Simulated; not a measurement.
# Bi, r2SCAN: a self-consistent calculation at fixed positions

Program: an electronic-structure code (development build), plane waves with its own PAW datasets. The system is an isolated atom, molecule or cluster in a periodic box.

## Input

Lengths are in Å, energies in eV and positions fractional. Keys for the starting density, mixing and convergence are left out.

```yaml
crystal:
  lattice:
    - [10.455253, 0.0, 0.0]
    - [0.0, 10.455253, 0.0]
    - [0.0, 0.0, 10.455253]
  atoms:
    - { symbol: Bi, position: [0.5, 0.5, 0.5], spin: 3.0 }
kpoints:
  mp_grid: { grid: [1, 1, 1], shift: [0.0, 0.0, 0.0] }
magnetization:
  spin_polarized: true
scf:
  occupations: { method: fermi_dirac, width: 0.0935 }
hamiltonian:
  pseudopotentials: { kind: paw }
  xc: r2scan
basis:
  ecutwfc: 500
```

## Result

- Free energy: -12408.7721 eV per cell, -12408.7721 eV per atom (its zero depends on the PAW datasets)
- Energy extrapolated to zero smearing: -12408.7721 eV per cell
- Valence electrons: 15
- k-points at the start of the run: 1
- Spin: collinear
- Total spin moment of the cell: about 3.0 μB

Electrons near each atom are the smooth valence density's integral over a sphere (radii in Å: Bi 1.40). The spheres may overlap, only waves up to 11 Å⁻¹ are summed, and the values aren't ionic charges. The spin moments are the program's own, from other spheres that don't overlap.

| Atom | Electrons | Spin moment, μB |
|---|---|---|
| Bi 1 | 12.68 | 3.00 |

Long-wave Fourier components of the smooth valence density, as its integral over the cell times exp(-iG·r), in electrons:

| h k l | d, Å | Re | Im |
|---|---|---|---|
| 0 0 1 | 10.455 | -14.1 | 0.00 |
| 0 1 0 | 10.455 | -14.1 | 0.00 |
| 1 0 0 | 10.455 | -14.1 | 0.00 |
| 0 1 1 | 7.393 | 13.2 | 0.00 |
| 0 1 -1 | 7.393 | 13.2 | 0.00 |
| 1 0 1 | 7.393 | 13.2 | 0.00 |
| 1 0 -1 | 7.393 | 13.2 | 0.00 |
| 1 1 0 | 7.393 | 13.2 | 0.00 |
| 1 -1 0 | 7.393 | 13.2 | 0.00 |
| 1 1 1 | 6.036 | -12.5 | 0.00 |
| 1 1 -1 | 6.036 | -12.5 | 0.00 |
| 1 -1 1 | 6.036 | -12.5 | 0.00 |
| 1 -1 -1 | 6.036 | -12.5 | 0.00 |
| 0 0 2 | 5.228 | 11.8 | 0.00 |

This state isn't known to be the ground state.
